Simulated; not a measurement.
# Eu2Si2F8, PBE: a self-consistent calculation at fixed positions

Program: an electronic-structure code (development build), plane waves with its own PAW datasets. The cell is a known structure type with other elements put in, at an estimated volume. It was generated, and needn't be a real material.

## Input

Lengths are in Å, energies in eV and positions fractional. Keys for the starting density, mixing and convergence are left out.

```yaml
crystal:
  lattice:
    - [3.772948, 3.455684, 0.0]
    - [3.772948, -3.455684, 0.0]
    - [0.0, 0.0, -7.496007]
  atoms:
    - { symbol: Eu, position: [0.6552, 0.3448, 0.75] }
    - { symbol: Eu, position: [0.3448, 0.6552, 0.25] }
    - { symbol: Si, position: [0.1608, 0.8392, 0.75] }
    - { symbol: Si, position: [0.8392, 0.1608, 0.25] }
    - { symbol: F, position: [0.292, 0.708, 0.9154] }
    - { symbol: F, position: [0.708, 0.292, 0.4154] }
    - { symbol: F, position: [0.708, 0.292, 0.0846] }
    - { symbol: F, position: [0.292, 0.708, 0.5846] }
    - { symbol: F, position: [0.1956, 0.1332, 0.75] }
    - { symbol: F, position: [0.8044, 0.8668, 0.25] }
    - { symbol: F, position: [0.1332, 0.1956, 0.25] }
    - { symbol: F, position: [0.8668, 0.8044, 0.75] }
kpoints:
  mp_grid: { grid: [4, 4, 3], shift: [0.0, 0.0, 0.0] }
magnetization:
  spin_polarized: false
scf:
  occupations: { method: fermi_dirac, width: 0.083 }
  lower_state_search: "off"
hamiltonian:
  pseudopotentials: { kind: paw }
  xc: pbe
basis:
  ecutwfc: 420
```

## Result

- Free energy: -25259.1220 eV per cell, -2104.9268 eV per atom (its zero depends on the PAW datasets)
- Energy extrapolated to zero smearing: -25258.3587 eV per cell
- Valence electrons: 98
- k-points at the start of the run: 14
- Spin: not polarised

Electrons near each atom are the smooth valence density's integral over a sphere (radii in Å: Eu 1.40, Si 1.40, F 0.96). The spheres may overlap, only waves up to 11 Å⁻¹ are summed, and the values aren't ionic charges.

| Atom | Electrons |
|---|---|
| Eu 1 | 14.84 |
| Eu 2 | 14.84 |
| Si 3 | 9.68 |
| Si 4 | 9.68 |
| F 5 | 6.86 |
| F 6 | 6.86 |
| F 7 | 6.86 |
| F 8 | 6.86 |
| F 9 | 6.85 |
| F 10 | 6.85 |
| F 11 | 6.85 |
| F 12 | 6.85 |

Long-wave Fourier components of the smooth valence density, as its integral over the cell times exp(-iG·r), in electrons:

| h k l | d, Å | Re | Im |
|---|---|---|---|
| 0 1 0 | 5.097 | -6.33 | 0.00 |
| 1 0 0 | 5.097 | -6.33 | 0.00 |
| 0 1 1 | 4.215 | 2.85 | 0.00 |
| 0 1 -1 | 4.215 | -2.85 | 0.00 |
| 1 0 1 | 4.215 | -2.85 | 0.00 |
| 1 0 -1 | 4.215 | 2.85 | 0.00 |
| 1 1 0 | 3.773 | 38.4 | 0.00 |
| 0 0 2 | 3.748 | -38.1 | 0.00 |
| 1 -1 0 | 3.456 | -7.82 | 0.00 |
| 1 -1 1 | 3.138 | 23.5 | 0.00 |
| 1 -1 -1 | 3.138 | -23.5 | 0.00 |
| 0 1 2 | 3.019 | -3.48 | 0.00 |
| 0 1 -2 | 3.019 | -3.48 | 0.00 |
| 1 0 2 | 3.019 | -3.48 | 0.00 |

This state isn't known to be the ground state.
